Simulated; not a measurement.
# O6Ge2Cu2, r2SCAN +U: a self-consistent calculation at fixed positions

Program: an electronic-structure code (development build), plane waves with its own PAW datasets. The cell matches entry 1528527 of the Crystallography Open Database, at 0.962 times its volume per atom.

## Input

Lengths are in Å, energies in eV and positions fractional. Keys for the starting density, mixing and convergence are left out.

```yaml
crystal:
  lattice:
    - [4.73863455, 0.0, 0.0]
    - [0.0, 8.39133201, 0.0]
    - [0.0, 0.0, 2.89254151]
  atoms:
    - { symbol: O, position: [0.807, 0.153, 0.5] }
    - { symbol: O, position: [0.193, 0.653, 0.5] }
    - { symbol: O, position: [0.302, 0.0, 0.0] }
    - { symbol: O, position: [0.698, 0.5, 0.0] }
    - { symbol: Ge, position: [0.08, 0.0, 0.5] }
    - { symbol: Ge, position: [0.92, 0.5, 0.5] }
    - { symbol: Cu, position: [0.5, 0.25, 0.0] }
    - { symbol: Cu, position: [0.5, 0.75, 0.0] }
    - { symbol: O, position: [0.807, 0.847, 0.5] }
    - { symbol: O, position: [0.193, 0.347, 0.5] }
  symmetry: { detect: false, time_reversal: true }
kpoints:
  mp_grid: { grid: [4, 2, 6], shift: [0.5, 0.0, 0.0] }
magnetization:
  spin_polarized: true
scf:
  occupations: { method: fermi_dirac }
  lower_state_search: "off"
hamiltonian:
  pseudopotentials: { kind: paw }
  xc: r2scan
  hubbard:
    projectors: all-electron-ortho-atomic
    sites: [{ species: Cu, l: d, u_eff: 5.22 }]
basis:
  ecutwfc: 500
```

## Result

- Free energy: -25270.9942 eV per cell, -2527.0994 eV per atom (its zero depends on the PAW datasets)
- Energy extrapolated to zero smearing: -25270.9394 eV per cell
- Valence electrons: 102
- k-points at the start of the run: 24
- Spin: collinear
- Total spin moment of the cell: about -2.0 μB

Electrons near each atom are the smooth valence density's integral over a sphere (radii in Å: O 0.95, Ge 1.40, Cu 1.40). The spheres may overlap, only waves up to 11 Å⁻¹ are summed, and the values aren't ionic charges. The spin moments are the program's own, from other spheres that don't overlap.

| Atom | Electrons | Spin moment, μB |
|---|---|---|
| O 1 | 5.60 | -0.32 |
| O 2 | 5.61 | -0.32 |
| O 3 | 5.79 | 0.01 |
| O 4 | 5.79 | 0.01 |
| Ge 5 | 14.44 | 0.01 |
| Ge 6 | 14.44 | 0.01 |
| Cu 7 | 18.27 | -0.34 |
| Cu 8 | 18.27 | -0.34 |
| O 9 | 5.61 | -0.32 |
| O 10 | 5.60 | -0.32 |

Long-wave Fourier components of the smooth valence density, as its integral over the cell times exp(-iG·r), in electrons:

| h k l | d, Å | Re | Im |
|---|---|---|---|
| 1 0 0 | 4.739 | -9.26 | 0.00 |
| 0 2 0 | 4.196 | -7.49 | 0.00 |
| 1 1 0 | 4.126 | 0.00 | -8.93 |
| 1 -1 0 | 4.126 | 0.00 | -8.93 |
| 1 2 0 | 3.141 | 41.3 | 0.00 |
| 1 -2 0 | 3.141 | 41.3 | 0.00 |
| 0 0 1 | 2.893 | 1.58 | 0.00 |
| 1 0 1 | 2.469 | -49.2 | 0.00 |
| 1 0 -1 | 2.469 | -49.2 | 0.00 |
| 1 3 0 | 2.409 | 0.00 | -28.7 |
| 1 -3 0 | 2.409 | 0.00 | -28.7 |
| 0 2 1 | 2.381 | -30.0 | 0.00 |
| 0 2 -1 | 2.381 | -30.0 | 0.00 |
| 2 0 0 | 2.369 | 17.7 | 0.00 |

This state isn't known to be the ground state.
